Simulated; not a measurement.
# H2Hf, PBEsol with spin-orbit coupling: a self-consistent calculation at fixed positions

Program: an electronic-structure code (development build), plane waves with its own PAW datasets. The cell matches entry 2310961 of the Crystallography Open Database, at 0.997 times its volume per atom.

## Input

Lengths are in Å, energies in eV and positions fractional. Keys for the starting density, mixing and convergence are left out.

```yaml
crystal:
  lattice:
    - [-1.737469, 1.737469, 2.17858]
    - [1.737469, -1.737469, 2.17858]
    - [1.737469, 1.737469, -2.17858]
  atoms:
    - { symbol: H, position: [0.75, 0.25, 0.5] }
    - { symbol: H, position: [0.25, 0.75, 0.5] }
    - { symbol: Hf, position: [0.0, 0.0, 0.0] }
kpoints:
  mp_grid: { grid: [7, 7, 7], shift: [0.0, 0.0, 0.0] }
magnetization:
  noncollinear: true
  spin_orbit: true
scf:
  occupations: { method: fermi_dirac, width: 0.1087 }
hamiltonian:
  pseudopotentials: { kind: paw_fr }
  xc: pbesol
basis:
  ecutwfc: 420
```

## Result

- Free energy: -15649.2145 eV per cell, -5216.4048 eV per atom (its zero depends on the PAW datasets)
- Energy extrapolated to zero smearing: -15649.2022 eV per cell
- Valence electrons: 28
- k-points at the start of the run: 343 (the crystal's symmetry wasn't imposed)
- Spin: spinor wavefunctions, with every site's spin moment under 0.01 μB

Electrons near each atom are the smooth valence density's integral over a sphere (radii in Å: H 0.66, Hf 1.40). The spheres may overlap, only waves up to 11 Å⁻¹ are summed, and the values aren't ionic charges.

| Atom | Electrons |
|---|---|
| H 1 | 0.73 |
| H 2 | 0.73 |
| Hf 3 | 24.16 |

Long-wave Fourier components of the smooth valence density, as its integral over the cell times exp(-iG·r), in electrons:

| h k l | d, Å | Re | Im |
|---|---|---|---|
| 0 1 0 | 2.717 | 16.2 | 0.00 |
| 0 1 -1 | 2.717 | 16.2 | 0.00 |
| 1 0 0 | 2.717 | 16.2 | 0.00 |
| 1 0 -1 | 2.717 | 16.2 | 0.00 |
| 0 0 1 | 2.457 | 13.8 | 0.00 |
| 1 -1 0 | 2.457 | 13.8 | 0.00 |
| 1 1 -1 | 2.179 | 12.3 | 0.00 |
| 1 -1 -1 | 1.738 | 10.8 | 0.00 |
| 1 -1 1 | 1.738 | 10.8 | 0.00 |
| 0 2 -1 | 1.630 | 9.77 | 0.00 |
| 1 1 0 | 1.630 | 9.77 | 0.00 |
| 1 1 -2 | 1.630 | 9.77 | 0.00 |
| 2 0 -1 | 1.630 | 9.77 | 0.00 |
| 0 1 1 | 1.464 | 7.44 | 0.00 |

This state isn't known to be the ground state.
